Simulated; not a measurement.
# Se3Ga, a composed functional: a self-consistent calculation at fixed positions

Program: an electronic-structure code (development build), plane waves with its own PAW datasets. The system is an isolated atom, molecule or cluster in a periodic box.

## Input

Lengths are in Å, energies in eV and positions fractional. Keys for the starting density, mixing and convergence are left out.

```yaml
crystal:
  lattice:
    - [10.835741, 0.0, 0.0]
    - [0.0, 10.305059, 0.0]
    - [0.0, 0.0, 11.073759]
  atoms:
    - { symbol: Se, position: [0.630404041, 0.388146893, 0.637546229], spin: 0.25 }
    - { symbol: Se, position: [0.451998129, 0.42317868, 0.362453771], spin: 0.25 }
    - { symbol: Se, position: [0.369595959, 0.611853107, 0.633682259], spin: 0.25 }
    - { symbol: Ga, position: [0.485907423, 0.480319331, 0.538169401], spin: 0.25 }
kpoints:
  mp_grid: { grid: [1, 1, 1], shift: [0.0, 0.0, 0.0] }
magnetization:
  spin_polarized: true
scf:
  occupations: { method: gaussian, width: 0.0136 }
hamiltonian:
  pseudopotentials: { kind: paw }
  xc:
    exchange: { pbe: { weight: 1.0, kappa: 1.051, mu: 0.161 } }
    correlation: pbe
basis:
  ecutwfc: 420
```

## Result

- Free energy: -20073.3328 eV per cell, -5018.3332 eV per atom (its zero depends on the PAW datasets)
- Energy extrapolated to zero smearing: -20073.3328 eV per cell
- Valence electrons: 61
- k-points at the start of the run: 1
- Spin: collinear
- Total spin moment of the cell: about 3.0 μB

Electrons near each atom are the smooth valence density's integral over a sphere (radii in Å: Se 1.40, Ga 1.40). The spheres may overlap, only waves up to 11 Å⁻¹ are summed, and the values aren't ionic charges. The spin moments are the program's own, from other spheres that don't overlap.

| Atom | Electrons | Spin moment, μB |
|---|---|---|
| Se 1 | 14.92 | 0.39 |
| Se 2 | 15.02 | 0.33 |
| Se 3 | 14.93 | 0.39 |
| Ga 4 | 12.98 | 0.02 |

Long-wave Fourier components of the smooth valence density, as its integral over the cell times exp(-iG·r), in electrons:

| h k l | d, Å | Re | Im |
|---|---|---|---|
| 0 0 1 | 11.074 | -42.6 | 14.5 |
| 1 0 0 | 10.836 | -48.3 | -5.70 |
| 0 1 0 | 10.305 | -49.4 | -8.69 |
| 1 0 1 | 7.745 | 31.1 | -3.24 |
| 1 0 -1 | 7.745 | 37.7 | 11.5 |
| 0 1 1 | 7.544 | 30.4 | -4.15 |
| 0 1 -1 | 7.544 | 39.8 | 15.7 |
| 1 1 0 | 7.467 | 51.6 | 13.0 |
| 1 -1 0 | 7.467 | 28.1 | -3.12 |
| 1 1 1 | 6.191 | -29.3 | 7.44 |
| 1 1 -1 | 6.191 | -43.5 | -25.4 |
| 1 -1 1 | 6.191 | -23.1 | -5.15 |
| 1 -1 -1 | 6.191 | -19.8 | 8.82 |
| 0 0 2 | 5.537 | 4.14 | -19.3 |

This state isn't known to be the ground state.
